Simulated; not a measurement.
# Pr4Pd4Sn4, PBE: a self-consistent calculation at fixed positions

Program: an electronic-structure code (development build), plane waves with its own PAW datasets. The cell matches entry 1522795 of the Crystallography Open Database, at 0.991 times its volume per atom.

## Input

Lengths are in Å, energies in eV and positions fractional. Keys for the starting density, mixing and convergence are left out.

```yaml
crystal:
  lattice:
    - [7.452208, 0.0, 0.0]
    - [0.0, 4.66573, 0.0]
    - [0.0, 0.0, 7.954672]
  atoms:
    - { symbol: Pr, position: [0.0, 0.25, 0.7] }
    - { symbol: Pr, position: [0.5, 0.75, 0.2] }
    - { symbol: Pr, position: [0.5, 0.25, 0.8] }
    - { symbol: Pr, position: [0.0, 0.75, 0.3] }
    - { symbol: Pd, position: [0.199, 0.25, 0.09] }
    - { symbol: Pd, position: [0.301, 0.75, 0.59] }
    - { symbol: Pd, position: [0.699, 0.25, 0.41] }
    - { symbol: Pd, position: [0.801, 0.75, 0.91] }
    - { symbol: Sn, position: [0.301, 0.25, 0.41] }
    - { symbol: Sn, position: [0.199, 0.75, 0.91] }
    - { symbol: Sn, position: [0.801, 0.25, 0.09] }
    - { symbol: Sn, position: [0.699, 0.75, 0.59] }
kpoints:
  mp_grid: { grid: [3, 4, 3], shift: [0.5, 0.0, 0.5] }
magnetization:
  spin_polarized: false
scf:
  occupations: { method: fermi_dirac }
  lower_state_search: "off"
hamiltonian:
  pseudopotentials: { kind: paw }
  xc: pbe
basis:
  ecutwfc: 420
```

## Result

- Free energy: -79734.7050 eV per cell, -6644.5587 eV per atom (its zero depends on the PAW datasets)
- Energy extrapolated to zero smearing: -79733.8503 eV per cell
- Valence electrons: 180
- k-points at the start of the run: 12
- Spin: not polarised

Electrons near each atom are the smooth valence density's integral over a sphere (radii in Å: Pr 1.40, Pd 1.40, Sn 1.40). The spheres may overlap, only waves up to 11 Å⁻¹ are summed, and the values aren't ionic charges.

| Atom | Electrons |
|---|---|
| Pr 1 | 10.40 |
| Pr 2 | 10.40 |
| Pr 3 | 10.40 |
| Pr 4 | 10.40 |
| Pd 5 | 17.35 |
| Pd 6 | 17.35 |
| Pd 7 | 17.35 |
| Pd 8 | 17.35 |
| Sn 9 | 12.44 |
| Sn 10 | 12.44 |
| Sn 11 | 12.44 |
| Sn 12 | 12.44 |

Long-wave Fourier components of the smooth valence density, as its integral over the cell times exp(-iG·r), in electrons:

| h k l | d, Å | Re | Im |
|---|---|---|---|
| 1 0 1 | 5.439 | 17.0 | 0.00 |
| 1 0 -1 | 5.439 | 17.0 | 0.00 |
| 0 1 1 | 4.024 | -22.1 | 0.00 |
| 0 1 -1 | 4.024 | 22.1 | 0.00 |
| 0 0 2 | 3.977 | 15.8 | 0.00 |
| 2 0 0 | 3.726 | -45.2 | 0.00 |
| 1 1 1 | 3.541 | -12.1 | 0.00 |
| 1 1 -1 | 3.541 | -12.1 | 0.00 |
| 1 -1 1 | 3.541 | 12.1 | 0.00 |
| 1 -1 -1 | 3.541 | 12.1 | 0.00 |
| 1 0 2 | 3.509 | -13.0 | 0.00 |
| 1 0 -2 | 3.509 | 13.0 | 0.00 |
| 2 0 1 | 3.374 | -4.68 | 0.00 |
| 2 0 -1 | 3.374 | 4.68 | 0.00 |

This state isn't known to be the ground state.
